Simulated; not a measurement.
# Lu4Ge8Ni8Hg4Br4S4, r2SCAN: a self-consistent calculation at fixed positions

Program: an electronic-structure code (development build), plane waves with its own PAW datasets. The cell is a stack of two films. It was generated, and needn't be a real material.

## Input

Lengths are in Å, energies in eV and positions fractional. Keys for the starting density, mixing and convergence are left out.

```yaml
crystal:
  lattice:
    - [4.021646, -0.070225, -0.007402]
    - [0.842491, 9.893493, -0.185597]
    - [-0.031794, -0.343131, 18.144407]
  atoms:
    - { symbol: Lu, position: [0.984989, 0.133135, 0.184536] }
    - { symbol: Lu, position: [0.315988, 0.491316, 0.354503] }
    - { symbol: Lu, position: [0.207814, 0.704646, 0.170864] }
    - { symbol: Lu, position: [0.085831, 0.922595, 0.365442] }
    - { symbol: Ge, position: [0.594682, 0.930535, 0.234439] }
    - { symbol: Ge, position: [0.715766, 0.693537, 0.30706] }
    - { symbol: Ge, position: [0.072024, 0.967203, 0.056269] }
    - { symbol: Ge, position: [0.922185, 0.27274, 0.332064] }
    - { symbol: Ge, position: [0.43559, 0.217429, 0.08188] }
    - { symbol: Ge, position: [0.381569, 0.354473, 0.218416] }
    - { symbol: Ge, position: [0.808802, 0.466914, 0.098629] }
    - { symbol: Ge, position: [0.703455, 0.710206, 0.039959] }
    - { symbol: Ni, position: [0.900784, 0.244394, 0.028551] }
    - { symbol: Ni, position: [0.815218, 0.472464, 0.232557] }
    - { symbol: Ni, position: [0.592424, 0.933878, 0.109168] }
    - { symbol: Ni, position: [0.482218, 0.135463, 0.310274] }
    - { symbol: Hg, position: [0.994299, 0.420257, 0.886839] }
    - { symbol: Hg, position: [0.983833, 0.914342, 0.649413] }
    - { symbol: Br, position: [0.489065, 0.411905, 0.759367] }
    - { symbol: Br, position: [0.487369, 0.920764, 0.783243] }
    - { symbol: Hg, position: [0.980666, 0.668678, 0.505016] }
    - { symbol: Hg, position: [0.985312, 0.168558, 0.502537] }
    - { symbol: S, position: [0.96699, 0.648411, 0.898068] }
    - { symbol: S, position: [0.004011, 0.683212, 0.639725] }
    - { symbol: S, position: [0.013367, 0.14411, 0.645396] }
    - { symbol: S, position: [0.968606, 0.181463, 0.904174] }
    - { symbol: Br, position: [0.499394, 0.419469, 0.518782] }
    - { symbol: Br, position: [0.479424, 0.916649, 0.485063] }
    - { symbol: Ni, position: [0.478656, 0.746941, 0.879728] }
    - { symbol: Ni, position: [0.483968, 0.590071, 0.659929] }
    - { symbol: Ni, position: [0.486725, 0.236708, 0.662519] }
    - { symbol: Ni, position: [0.492769, 0.094693, 0.885459] }
kpoints:
  mp_grid: { grid: [5, 2, 1], shift: [0.5, 0.5, 0.0] }
magnetization:
  spin_polarized: false
scf:
  occupations: { method: fermi_dirac, width: 0.0924 }
  lower_state_search: "off"
hamiltonian:
  pseudopotentials: { kind: paw }
  xc: r2scan
basis:
  ecutwfc: 500
```

## Result

- Free energy: -210272.4910 eV per cell, -6571.0153 eV per atom (its zero depends on the PAW datasets)
- Energy extrapolated to zero smearing: -210272.1394 eV per cell
- Valence electrons: 488
- k-points at the start of the run: 5
- Spin: not polarised

Electrons near each atom are the smooth valence density's integral over a sphere (radii in Å: Lu 1.40, Ge 1.40, Ni 1.38, Hg 1.40, Br 1.40, S 1.32). The spheres may overlap, only waves up to 11 Å⁻¹ are summed, and the values aren't ionic charges.

| Atom | Electrons |
|---|---|
| Lu 1 | 22.93 |
| Lu 2 | 22.79 |
| Lu 3 | 22.70 |
| Lu 4 | 22.71 |
| Ge 5 | 13.12 |
| Ge 6 | 12.96 |
| Ge 7 | 12.96 |
| Ge 8 | 12.99 |
| Ge 9 | 13.12 |
| Ge 10 | 13.18 |
| Ge 11 | 12.77 |
| Ge 12 | 12.69 |
| Ni 13 | 17.86 |
| Ni 14 | 17.91 |
| Ni 15 | 17.97 |
| Ni 16 | 17.64 |
| Hg 17 | 18.69 |
| Hg 18 | 18.74 |
| Br 19 | 6.11 |
| Br 20 | 6.10 |
| Hg 21 | 18.59 |
| Hg 22 | 18.51 |
| S 23 | 5.48 |
| S 24 | 5.61 |
| S 25 | 5.52 |
| S 26 | 5.50 |
| Br 27 | 6.05 |
| Br 28 | 6.13 |
| Ni 29 | 17.41 |
| Ni 30 | 17.44 |
| Ni 31 | 17.51 |
| Ni 32 | 17.51 |

Long-wave Fourier components of the smooth valence density, as its integral over the cell times exp(-iG·r), in electrons:

| h k l | d, Å | Re | Im |
|---|---|---|---|
| 0 0 1 | 18.135 | 20.8 | -92.7 |
| 0 1 0 | 9.901 | 15.1 | -17.2 |
| 0 0 2 | 9.067 | -32.9 | -27.4 |
| 0 1 -1 | 8.831 | 19.6 | -6.24 |
| 0 1 1 | 8.556 | -2.34 | -17.2 |
| 0 1 -2 | 6.816 | 9.70 | 18.8 |
| 0 1 2 | 6.565 | 14.8 | -12.7 |
| 0 0 3 | 6.045 | 13.0 | 28.8 |
| 0 1 -3 | 5.248 | -6.88 | 6.23 |
| 0 1 3 | 5.075 | 8.07 | -35.6 |
| 0 2 0 | 4.951 | -12.3 | -27.6 |
| 0 2 -1 | 4.822 | -21.4 | 26.5 |
| 0 2 1 | 4.731 | -8.22 | -7.31 |
| 0 0 4 | 4.534 | -70.4 | -4.01 |

This state isn't known to be the ground state.
